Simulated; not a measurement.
# La2Co2AlC, LDA with spin-orbit coupling: a self-consistent calculation at fixed positions

Program: an electronic-structure code (development build), plane waves with its own PAW datasets. The cell is strained, with displaced atoms. It was generated, and needn't be a real material.

## Input

Lengths are in Å, energies in eV and positions fractional. Keys for the starting density, mixing and convergence are left out.

```yaml
crystal:
  lattice:
    - [-2.037197, 2.995155, 4.471874]
    - [4.0601, 0.011331, -0.014202]
    - [2.053761, 2.993354, -4.463039]
  atoms:
    - { symbol: La, position: [0.189561, 0.687183, 0.816238] }
    - { symbol: La, position: [0.823879, 0.311375, 0.185264] }
    - { symbol: Co, position: [0.291211, 0.001414, 0.292316], spin: 3, spin_axis: [0.35699, 0.52031, -0.77578] }
    - { symbol: Co, position: [0.69995, 0.98047, 0.708023], spin: 3, spin_axis: [0.35699, 0.52031, -0.77578] }
    - { symbol: Al, position: [0.493389, 0.510251, 0.496087] }
    - { symbol: C, position: [0.995535, 0.009623, 0.986178] }
kpoints:
  mp_grid: { grid: [4, 5, 4], shift: [0.0, 0.5, 0.0] }
magnetization:
  noncollinear: true
  spin_orbit: true
scf:
  occupations: { method: gaussian, width: 0.2236 }
hamiltonian:
  pseudopotentials: { kind: paw_fr }
  xc: lda
basis:
  ecutwfc: 420
```

## Result

- Free energy: -23046.5717 eV per cell, -3841.0953 eV per atom (its zero depends on the PAW datasets)
- Energy extrapolated to zero smearing: -23046.5227 eV per cell
- Valence electrons: 63
- k-points at the start of the run: 80
- Spin: spinor wavefunctions, with every site's spin moment under 0.01 μB

Electrons near each atom are the smooth valence density's integral over a sphere (radii in Å: La 1.40, Co 1.39, Al 1.40, C 1.06). The spheres may overlap, only waves up to 11 Å⁻¹ are summed, and the values aren't ionic charges.

| Atom | Electrons |
|---|---|
| La 1 | 8.33 |
| La 2 | 8.32 |
| Co 3 | 17.29 |
| Co 4 | 17.41 |
| Al 5 | 2.43 |
| C 6 | 4.07 |

Long-wave Fourier components of the smooth valence density, as its integral over the cell times exp(-iG·r), in electrons:

| h k l | d, Å | Re | Im |
|---|---|---|---|
| 1 0 0 | 4.979 | -0.96 | -0.48 |
| 0 0 1 | 4.965 | -0.47 | 0.23 |
| 1 0 -1 | 4.460 | 25.3 | 1.04 |
| 1 -1 -1 | 3.705 | 24.9 | -0.68 |
| 0 1 0 | 3.686 | 25.3 | 1.48 |
| 0 1 1 | 3.369 | -14.9 | -0.46 |
| 1 -1 0 | 3.352 | -12.0 | 0.95 |
| 1 0 1 | 2.994 | -10.6 | -0.64 |
| 1 -1 -2 | 2.694 | -0.51 | -0.11 |
| 2 -1 -1 | 2.689 | 0.93 | -0.24 |
| 1 1 0 | 2.683 | -1.29 | -0.94 |
| 0 1 -1 | 2.670 | 2.17 | -0.56 |
| 2 0 -1 | 2.666 | -11.4 | 0.00 |
| 1 0 -2 | 2.660 | -9.96 | -0.26 |

This state isn't known to be the ground state.
